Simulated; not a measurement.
# CaK2C2O6, PBE: a self-consistent calculation at fixed positions

Program: an electronic-structure code (development build), plane waves with its own PAW datasets. The cell is strained, with displaced atoms. It was generated, and needn't be a real material.

## Input

Lengths are in Å, energies in eV and positions fractional. Keys for the starting density, mixing and convergence are left out.

```yaml
crystal:
  lattice:
    - [2.68531, 4.653547, 0.001306]
    - [-2.691768, 4.657275, 0.009107]
    - [-0.006605, -3.096858, 6.021033]
  atoms:
    - { symbol: Ca, position: [0.00381, 0.999135, 0.002244] }
    - { symbol: K, position: [0.215746, 0.216884, 0.637852] }
    - { symbol: K, position: [0.78612, 0.791621, 0.366288] }
    - { symbol: C, position: [0.58278, 0.588642, 0.758762] }
    - { symbol: C, position: [0.408927, 0.415129, 0.240552] }
    - { symbol: O, position: [0.726275, 0.307579, 0.759952] }
    - { symbol: O, position: [0.713605, 0.72861, 0.755827] }
    - { symbol: O, position: [0.315752, 0.72342, 0.756035] }
    - { symbol: O, position: [0.280047, 0.690987, 0.245389] }
    - { symbol: O, position: [0.692944, 0.270877, 0.243539] }
    - { symbol: O, position: [0.273901, 0.28149, 0.245322] }
kpoints:
  mp_grid: { grid: [4, 4, 3], shift: [0.0, 0.0, 0.0] }
magnetization:
  spin_polarized: false
scf:
  occupations: { method: fermi_dirac }
  lower_state_search: "off"
hamiltonian:
  pseudopotentials: { kind: paw }
  xc: pbe
basis:
  ecutwfc: 420
```

## Result

- Free energy: -8806.0934 eV per cell, -800.5539 eV per atom (its zero depends on the PAW datasets)
- Energy extrapolated to zero smearing: -8806.0934 eV per cell
- Valence electrons: 72
- k-points at the start of the run: 26
- Spin: not polarised

Electrons near each atom are the smooth valence density's integral over a sphere (radii in Å: Ca 1.40, K 1.40, C 1.06, O 0.95). The spheres may overlap, only waves up to 11 Å⁻¹ are summed, and the values aren't ionic charges.

| Atom | Electrons |
|---|---|
| Ca 1 | 8.55 |
| K 2 | 7.87 |
| K 3 | 7.87 |
| C 4 | 6.15 |
| C 5 | 5.97 |
| O 6 | 5.94 |
| O 7 | 6.00 |
| O 8 | 6.05 |
| O 9 | 5.98 |
| O 10 | 5.93 |
| O 11 | 6.00 |

Long-wave Fourier components of the smooth valence density, as its integral over the cell times exp(-iG·r), in electrons:

| h k l | d, Å | Re | Im |
|---|---|---|---|
| 0 0 1 | 6.024 | 0.06 | 0.02 |
| 0 1 0 | 4.516 | -1.55 | 0.00 |
| 1 1 -1 | 4.506 | -1.81 | -0.17 |
| 1 0 0 | 4.505 | -2.37 | -0.19 |
| 1 1 0 | 4.142 | 8.66 | -0.05 |
| 1 0 -1 | 4.140 | 8.88 | 0.61 |
| 0 1 -1 | 4.135 | 8.80 | -0.08 |
| 0 1 1 | 3.249 | -0.26 | -0.24 |
| 1 0 1 | 3.240 | -0.14 | -0.64 |
| 1 1 -2 | 3.239 | -0.48 | 0.07 |
| 0 0 2 | 3.012 | -27.0 | 0.20 |
| 1 1 1 | 2.858 | 25.1 | -0.60 |
| 1 0 -2 | 2.857 | 25.1 | 0.35 |
| 0 1 -2 | 2.851 | 24.2 | 0.17 |

This state isn't known to be the ground state.
